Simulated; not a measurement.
# YP, a composed functional: a self-consistent calculation at fixed positions

Program: an electronic-structure code (development build), plane waves with its own PAW datasets. The cell matches entry 1538593 of the Crystallography Open Database, at 1.026 times its volume per atom.

## Input

Lengths are in Å, energies in eV and positions fractional. Keys for the starting density, mixing and convergence are left out.

```yaml
crystal:
  lattice:
    - [0.0, 2.849894, 2.849894]
    - [2.849894, 0.0, 2.849894]
    - [2.849894, 2.849894, 0.0]
  atoms:
    - { symbol: "Y", position: [0.5, 0.5, 0.5] }
    - { symbol: P, position: [0.0, 0.0, 0.0] }
kpoints:
  mp_grid: { grid: [3, 3, 3], shift: [0, 0, 0] }
magnetization:
  spin_polarized: false
scf:
  occupations: { method: fermi_dirac }
hamiltonian:
  pseudopotentials: { kind: paw }
  xc:
    exchange: hjs_pbesol
    correlation: pbesol
    exx: { coeff: 0.185, omega: 0.296 }
basis:
  ecutwfc: 420
```

## Result

The hybrid ran on the mesh above. Its free energy and density were then corrected to a 6×6×6 mesh, by adding the change that a PBEsol run showed between the two meshes.

- Free energy: -4555.1561 eV per cell, -2277.5780 eV per atom (its zero depends on the PAW datasets)
- Valence electrons: 16
- k-points at the start of the run: 4
- Spin: not polarised

Electrons near each atom are the smooth valence density's integral over a sphere (radii in Å: Y 1.40, P 1.39). The spheres may overlap, only waves up to 11 Å⁻¹ are summed, and the values aren't ionic charges.

| Atom | Electrons |
|---|---|
| Y 1 | 8.82 |
| P 2 | 4.61 |

Long-wave Fourier components of the smooth valence density, as the integral over the cell of the density times exp(-iG·r), in electrons:

| h k l | d, Å | Re | Im |
|---|---|---|---|
| 0 0 1 | 3.291 | -3.53 | 0.00 |
| 0 1 0 | 3.291 | -3.53 | 0.00 |
| 1 0 0 | 3.291 | -3.53 | 0.00 |
| 1 1 1 | 3.291 | -3.53 | 0.00 |
| 0 1 1 | 2.850 | 6.52 | 0.00 |
| 1 0 1 | 2.850 | 6.52 | 0.00 |
| 1 1 0 | 2.850 | 6.52 | 0.00 |
| 0 1 -1 | 2.015 | 3.17 | 0.00 |
| 1 0 -1 | 2.015 | 3.17 | 0.00 |
| 1 1 2 | 2.015 | 3.17 | 0.00 |
| 1 2 1 | 2.015 | 3.17 | 0.00 |
| 1 -1 0 | 2.015 | 3.17 | 0.00 |
| 2 1 1 | 2.015 | 3.17 | 0.00 |
| 0 1 2 | 1.719 | -2.08 | 0.00 |

This state isn't known to be the ground state.
